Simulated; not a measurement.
# Sb2Pt, HSE06 with spin-orbit coupling: a self-consistent calculation at fixed positions

Program: an electronic-structure code (development build), plane waves with its own PAW datasets. The cell is a known structure type with other elements put in, then strained and with its atoms displaced. It was generated, and needn't be a real material.

## Input

Lengths are in Å, energies in eV and positions fractional. Keys for the starting density, mixing and convergence are left out.

```yaml
crystal:
  lattice:
    - [3.953426, 0.11876, -0.057613]
    - [-1.873864, 3.631605, -0.058111]
    - [-0.077332, -0.134714, 5.514496]
  atoms:
    - { symbol: Sb, position: [0.354094, 0.678672, 0.238863] }
    - { symbol: Sb, position: [0.644344, 0.303837, 0.736823] }
    - { symbol: Pt, position: [0.027526, 0.012253, 0.008519] }
kpoints:
  mp_grid: { grid: [3, 3, 2], shift: [0, 0, 0] }
magnetization:
  noncollinear: true
  spin_orbit: true
scf:
  occupations: { method: fermi_dirac, width: 0.0937 }
hamiltonian:
  pseudopotentials: { kind: paw_fr }
  xc: hse06
basis:
  ecutwfc: 420
```

## Result

The hybrid ran on the mesh above. Its free energy and density were then corrected to a 5×5×3 mesh, by adding the change that a PBE run showed between the two meshes.

- Free energy: -25511.1485 eV per cell, -8503.7162 eV per atom (its zero depends on the PAW datasets)
- Valence electrons: 48
- k-points at the start of the run: 10
- Spin: spinor wavefunctions, with every site's spin moment under 0.01 μB

Electrons near each atom are the smooth valence density's integral over a sphere (radii in Å: Sb 1.40, Pt 1.40). The spheres may overlap, only waves up to 11 Å⁻¹ are summed, and the values aren't ionic charges.

| Atom | Electrons |
|---|---|
| Sb 1 | 13.03 |
| Sb 2 | 12.95 |
| Pt 3 | 17.09 |

Long-wave Fourier components of the smooth valence density, as its integral over the cell times exp(-iG·r), in electrons:

| h k l | d, Å | Re | Im |
|---|---|---|---|
| 0 0 1 | 5.508 | 15.2 | -0.84 |
| 0 1 0 | 3.683 | 4.92 | -1.42 |
| 1 0 0 | 3.565 | 0.04 | -2.22 |
| 1 -1 0 | 3.400 | 2.44 | -0.69 |
| 0 1 -1 | 3.130 | -5.49 | 0.09 |
| 1 0 -1 | 3.058 | 25.2 | -2.36 |
| 0 1 1 | 2.998 | 26.9 | 0.70 |
| 1 0 1 | 2.931 | -3.23 | -3.50 |
| 1 -1 -1 | 2.895 | -4.26 | 1.42 |
| 1 -1 1 | 2.891 | 25.2 | -1.18 |
| 0 0 2 | 2.754 | -6.30 | -3.57 |
| 0 1 -2 | 2.257 | 13.0 | -0.31 |
| 1 0 -2 | 2.230 | 15.4 | -1.65 |
| 0 1 2 | 2.158 | 11.7 | -0.34 |

This state isn't known to be the ground state.
